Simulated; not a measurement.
# Mn2Ge2Yb, ωPBEh: a self-consistent calculation at fixed positions

Program: an electronic-structure code (development build), plane waves with its own PAW datasets. The cell is a known structure type with other elements put in, at an estimated volume. It was generated, and needn't be a real material.

## Input

Lengths are in Å, energies in eV and positions fractional. Keys for the starting density, mixing and convergence are left out.

```yaml
crystal:
  lattice:
    - [0.0, 3.97310888, 0.0]
    - [3.97310888, 0.0, 0.0]
    - [1.98655444, 1.98655444, -5.26295442]
  atoms:
    - { symbol: Mn, position: [0.75, 0.25, 0.5], spin: 4.5 }
    - { symbol: Mn, position: [0.25, 0.75, 0.5], spin: -4.5 }
    - { symbol: Ge, position: [0.375, 0.375, 0.25] }
    - { symbol: Ge, position: [0.625, 0.625, 0.75] }
    - { symbol: Yb, position: [0.0, 0.0, 0.0], spin: 1.0 }
kpoints:
  mp_grid: { grid: [5, 5, 4], shift: [0, 0, 0] }
magnetization:
  spin_polarized: true
scf:
  occupations: { method: fermi_dirac }
hamiltonian:
  pseudopotentials: { kind: paw }
  xc: wpbeh
basis:
  ecutwfc: 420
```

## Result

- Free energy: -30175.2106 eV per cell, -6035.0421 eV per atom (its zero depends on the PAW datasets)
- Energy extrapolated to zero smearing: -30175.1866 eV per cell
- Valence electrons: 82
- k-points at the start of the run: 33
- Spin: collinear
- Total spin moment of the cell: about 0.0 μB

Electrons near each atom are the smooth valence density's integral over a sphere (radii in Å: Mn 1.40, Ge 1.40, Yb 1.40). The spheres may overlap, only waves up to 11 Å⁻¹ are summed, and the values aren't ionic charges. The spin moments are the program's own, from other spheres that don't overlap.

| Atom | Electrons | Spin moment, μB |
|---|---|---|
| Mn 1 | 14.67 | 3.54 |
| Mn 2 | 14.67 | -3.54 |
| Ge 3 | 13.46 | 0.00 |
| Ge 4 | 13.46 | 0.00 |
| Yb 5 | 22.16 | 0.00 |

Long-wave Fourier components of the smooth valence density, as its integral over the cell times exp(-iG·r), in electrons:

| h k l | d, Å | Re | Im |
|---|---|---|---|
| 0 0 1 | 5.263 | -5.45 | 0.00 |
| 0 1 0 | 3.717 | 3.11 | 0.00 |
| 0 1 1 | 3.717 | 3.11 | 0.00 |
| 1 0 0 | 3.717 | 3.11 | 0.00 |
| 1 0 1 | 3.717 | 3.11 | 0.00 |
| 1 1 1 | 2.809 | 14.6 | 0.00 |
| 1 -1 0 | 2.809 | 14.6 | 0.00 |
| 0 0 2 | 2.631 | 16.1 | 0.00 |
| 0 1 2 | 2.630 | 27.9 | 0.00 |
| 0 1 -1 | 2.630 | 27.9 | 0.00 |
| 1 0 2 | 2.630 | 27.9 | 0.00 |
| 1 0 -1 | 2.630 | 27.9 | 0.00 |
| 1 1 0 | 2.478 | 32.7 | 0.00 |
| 1 1 2 | 2.478 | 32.7 | 0.00 |

This state isn't known to be the ground state.
